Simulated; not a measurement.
# F8Ag2Sr2, PBE: a self-consistent calculation at fixed positions

Program: an electronic-structure code (development build), plane waves with its own PAW datasets. The cell is a known structure type with other elements put in, then strained and with its atoms displaced. It was generated, and needn't be a real material.

## Input

Lengths are in Å, energies in eV and positions fractional. Keys for the starting density, mixing and convergence are left out.

```yaml
crystal:
  lattice:
    - [0.006435, 5.738914, 0.00571]
    - [5.867368, 0.006435, -0.058115]
    - [2.99229, 2.867233, -5.609201]
  atoms:
    - { symbol: F, position: [0.784418, 0.294366, 0.755495] }
    - { symbol: F, position: [0.281788, 0.425238, 0.771874] }
    - { symbol: F, position: [0.451823, 0.908968, 0.772275] }
    - { symbol: F, position: [0.942303, 0.822628, 0.71982] }
    - { symbol: F, position: [0.683094, 0.53584, 0.268047] }
    - { symbol: F, position: [0.280555, 0.717431, 0.221528] }
    - { symbol: F, position: [0.053802, 0.195021, 0.300313] }
    - { symbol: F, position: [0.584466, 0.046721, 0.278077] }
    - { symbol: Ag, position: [0.520991, 0.046284, 0.993984] }
    - { symbol: Ag, position: [0.985224, 0.498542, 0.008717] }
    - { symbol: Sr, position: [0.245778, 0.198824, 0.476814] }
    - { symbol: Sr, position: [0.728564, 0.763976, 0.512045] }
kpoints:
  mp_grid: { grid: [4, 4, 3], shift: [0.5, 0.5, 0.0] }
magnetization:
  spin_polarized: false
scf:
  occupations: { method: fermi_dirac, width: 0.0978 }
  lower_state_search: "off"
hamiltonian:
  pseudopotentials: { kind: paw }
  xc: pbe
basis:
  ecutwfc: 420
```

## Result

- Free energy: -28741.3607 eV per cell, -2395.1134 eV per atom (its zero depends on the PAW datasets)
- Energy extrapolated to zero smearing: -28741.2421 eV per cell
- Valence electrons: 114
- k-points at the start of the run: 24
- Spin: not polarised

Electrons near each atom are the smooth valence density's integral over a sphere (radii in Å: F 0.96, Ag 1.40, Sr 1.40). The spheres may overlap, only waves up to 11 Å⁻¹ are summed, and the values aren't ionic charges.

| Atom | Electrons |
|---|---|
| F 1 | 6.84 |
| F 2 | 6.68 |
| F 3 | 6.67 |
| F 4 | 6.72 |
| F 5 | 6.69 |
| F 6 | 6.71 |
| F 7 | 6.78 |
| F 8 | 6.74 |
| Ag 9 | 18.71 |
| Ag 10 | 18.04 |
| Sr 11 | 8.36 |
| Sr 12 | 8.12 |

Long-wave Fourier components of the smooth valence density, as its integral over the cell times exp(-iG·r), in electrons:

| h k l | d, Å | Re | Im |
|---|---|---|---|
| 0 0 1 | 5.582 | 15.9 | -0.47 |
| 0 1 1 | 5.236 | -7.05 | -1.82 |
| 0 1 0 | 5.151 | 3.70 | -4.39 |
| 1 0 0 | 5.108 | -4.09 | 4.50 |
| 1 0 1 | 5.100 | -3.19 | 2.44 |
| 1 1 1 | 4.107 | -27.7 | 5.54 |
| 1 -1 0 | 4.098 | -25.3 | 1.58 |
| 1 1 2 | 3.328 | -33.5 | 0.13 |
| 1 -1 -1 | 3.328 | -40.6 | -2.19 |
| 1 1 0 | 3.289 | -32.1 | -0.89 |
| 1 -1 1 | 3.280 | -37.9 | -1.77 |
| 0 1 2 | 3.171 | 10.6 | -0.06 |
| 1 0 -1 | 3.125 | -1.25 | -1.56 |
| 1 0 2 | 3.120 | 4.71 | -3.03 |

This state isn't known to be the ground state.
